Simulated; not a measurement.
# Ta6Ge12, a composed functional: a self-consistent calculation at fixed positions

Program: an electronic-structure code (development build), plane waves with its own PAW datasets. The cell is a crystal's, with a point defect. It was generated, and needn't be a real material.

## Input

Lengths are in Å, energies in eV and positions fractional. Keys for the starting density, mixing and convergence are left out.

```yaml
crystal:
  lattice:
    - [7.358375, 4.230501, 0.001586]
    - [-2.473274, 4.265977, 0.003406]
    - [2.441146, 4.253497, 7.607596]
  atoms:
    - { symbol: Ta, position: [0.001177, 0.511068, 0.495271] }
    - { symbol: Ta, position: [0.482777, 0.00527, 0.501889] }
    - { symbol: Ge, position: [0.341655, 0.342063, 0.831824] }
    - { symbol: Ta, position: [0.826056, 0.824491, 0.833495] }
    - { symbol: Ta, position: [0.427853, 0.930661, 0.162556] }
    - { symbol: Ta, position: [0.904708, 0.415838, 0.175594] }
    - { symbol: Ge, position: [0.331297, 0.485794, 0.501671] }
    - { symbol: Ge, position: [0.827258, 0.011632, 0.506967] }
    - { symbol: Ta, position: [0.500347, 0.845411, 0.840268] }
    - { symbol: Ge, position: [0.999665, 0.334891, 0.837194] }
    - { symbol: Ge, position: [0.243317, 0.423408, 0.166175] }
    - { symbol: Ge, position: [0.755321, 0.912293, 0.161525] }
    - { symbol: Ge, position: [0.169479, 0.993651, 0.499218] }
    - { symbol: Ge, position: [0.66844, 0.527533, 0.488914] }
    - { symbol: Ge, position: [0.153732, 0.842487, 0.845877] }
    - { symbol: Ge, position: [0.651917, 0.312229, 0.844921] }
    - { symbol: Ge, position: [0.075696, 0.922046, 0.164105] }
    - { symbol: Ge, position: [0.592745, 0.416618, 0.163819] }
kpoints:
  mp_grid: { grid: [3, 4, 3], shift: [0.5, 0.0, 0.0] }
magnetization:
  spin_polarized: false
scf:
  occupations: { method: fermi_dirac, width: 0.0222 }
  lower_state_search: "off"
hamiltonian:
  pseudopotentials: { kind: paw }
  xc: { exchange: { slater: 0.19, rpw86: 0.81 }, correlation: vwn5 }
basis:
  ecutwfc: 420
```

## Result

- Free energy: -112086.7491 eV per cell, -6227.0416 eV per atom (its zero depends on the PAW datasets)
- Energy extrapolated to zero smearing: -112086.7432 eV per cell
- Valence electrons: 246
- k-points at the start of the run: 19
- Spin: not polarised

Electrons near each atom are the smooth valence density's integral over a sphere (radii in Å: Ta 1.40, Ge 1.40). The spheres may overlap, only waves up to 11 Å⁻¹ are summed, and the values aren't ionic charges.

| Atom | Electrons |
|---|---|
| Ta 1 | 10.99 |
| Ta 2 | 11.09 |
| Ge 3 | 12.87 |
| Ta 4 | 11.09 |
| Ta 5 | 11.12 |
| Ta 6 | 11.12 |
| Ge 7 | 13.04 |
| Ge 8 | 13.07 |
| Ta 9 | 11.24 |
| Ge 10 | 12.95 |
| Ge 11 | 13.00 |
| Ge 12 | 13.12 |
| Ge 13 | 13.05 |
| Ge 14 | 12.98 |
| Ge 15 | 12.96 |
| Ge 16 | 13.16 |
| Ge 17 | 12.97 |
| Ge 18 | 13.07 |

Long-wave Fourier components of the smooth valence density, as its integral over the cell times exp(-iG·r), in electrons:

| h k l | d, Å | Re | Im |
|---|---|---|---|
| 0 0 1 | 7.605 | 2.74 | -1.67 |
| 1 0 1 | 7.413 | 3.05 | 0.89 |
| 1 0 0 | 7.411 | 0.10 | 0.71 |
| 0 1 1 | 4.693 | 4.22 | -1.65 |
| 0 1 0 | 4.689 | -0.22 | -4.00 |
| 1 0 2 | 4.353 | 0.54 | -1.66 |
| 1 0 -1 | 4.352 | -3.41 | 2.14 |
| 1 -1 0 | 4.271 | 9.18 | -4.46 |
| 1 1 1 | 4.257 | -0.32 | 3.59 |
| 2 0 1 | 4.244 | 3.90 | -3.00 |
| 0 0 2 | 3.803 | 4.74 | 2.11 |
| 1 -1 -1 | 3.725 | -4.85 | 2.90 |
| 1 -1 1 | 3.722 | -3.63 | -6.27 |
| 1 1 2 | 3.717 | 8.48 | -3.48 |

This state isn't known to be the ground state.
